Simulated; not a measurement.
# GaNi, r2SCAN: a self-consistent calculation at fixed positions

Program: an electronic-structure code (development build), plane waves with its own PAW datasets. The cell is a known structure type with other elements put in, then strained and with its atoms displaced. It was generated, and needn't be a real material.

## Input

Lengths are in Å, energies in eV and positions fractional. Keys for the starting density, mixing and convergence are left out.

```yaml
crystal:
  lattice:
    - [-0.009289, 2.425012, 2.451498]
    - [2.439217, 0.003143, 2.439066]
    - [2.43776, 2.411123, 0.0046]
  atoms:
    - { symbol: Ga, position: [0.946374, 0.989022, 0.060446] }
    - { symbol: Ni, position: [0.464087, 0.501633, 0.522745] }
kpoints:
  mp_grid: { grid: [6, 6, 6], shift: [0.5, 0.0, 0.0] }
magnetization:
  spin_polarized: false
scf:
  occupations: { method: fermi_dirac }
  lower_state_search: "off"
hamiltonian:
  pseudopotentials: { kind: paw }
  xc: r2scan
basis:
  ecutwfc: 500
```

## Result

- Free energy: -9635.4235 eV per cell, -4817.7118 eV per atom (its zero depends on the PAW datasets)
- Energy extrapolated to zero smearing: -9635.4119 eV per cell
- Valence electrons: 31
- k-points at the start of the run: 108
- Spin: not polarised

Electrons near each atom are the smooth valence density's integral over a sphere (radii in Å: Ga 1.40, Ni 1.38). The spheres may overlap, only waves up to 11 Å⁻¹ are summed, and the values aren't ionic charges.

| Atom | Electrons |
|---|---|
| Ga 1 | 12.26 |
| Ni 2 | 17.76 |

Long-wave Fourier components of the smooth valence density, as its integral over the cell times exp(-iG·r), in electrons:

| h k l | d, Å | Re | Im |
|---|---|---|---|
| 1 0 0 | 2.824 | -4.64 | -0.05 |
| 1 1 1 | 2.810 | -4.43 | -0.73 |
| 0 1 0 | 2.805 | -4.48 | 0.75 |
| 0 0 1 | 2.803 | -4.95 | -1.39 |
| 0 1 1 | 2.443 | 19.6 | -4.29 |
| 1 1 0 | 2.443 | 19.2 | 5.74 |
| 1 0 1 | 2.416 | 19.9 | 0.66 |
| 1 0 -1 | 1.730 | 13.2 | 7.36 |
| 1 2 1 | 1.725 | 15.3 | 1.15 |
| 2 1 1 | 1.724 | 14.5 | 4.88 |
| 1 -1 0 | 1.722 | 14.8 | 3.77 |
| 1 1 2 | 1.714 | 14.8 | -2.76 |
| 0 1 -1 | 1.712 | 14.5 | 3.85 |
| 2 1 0 | 1.476 | -3.08 | 0.28 |

This state isn't known to be the ground state.
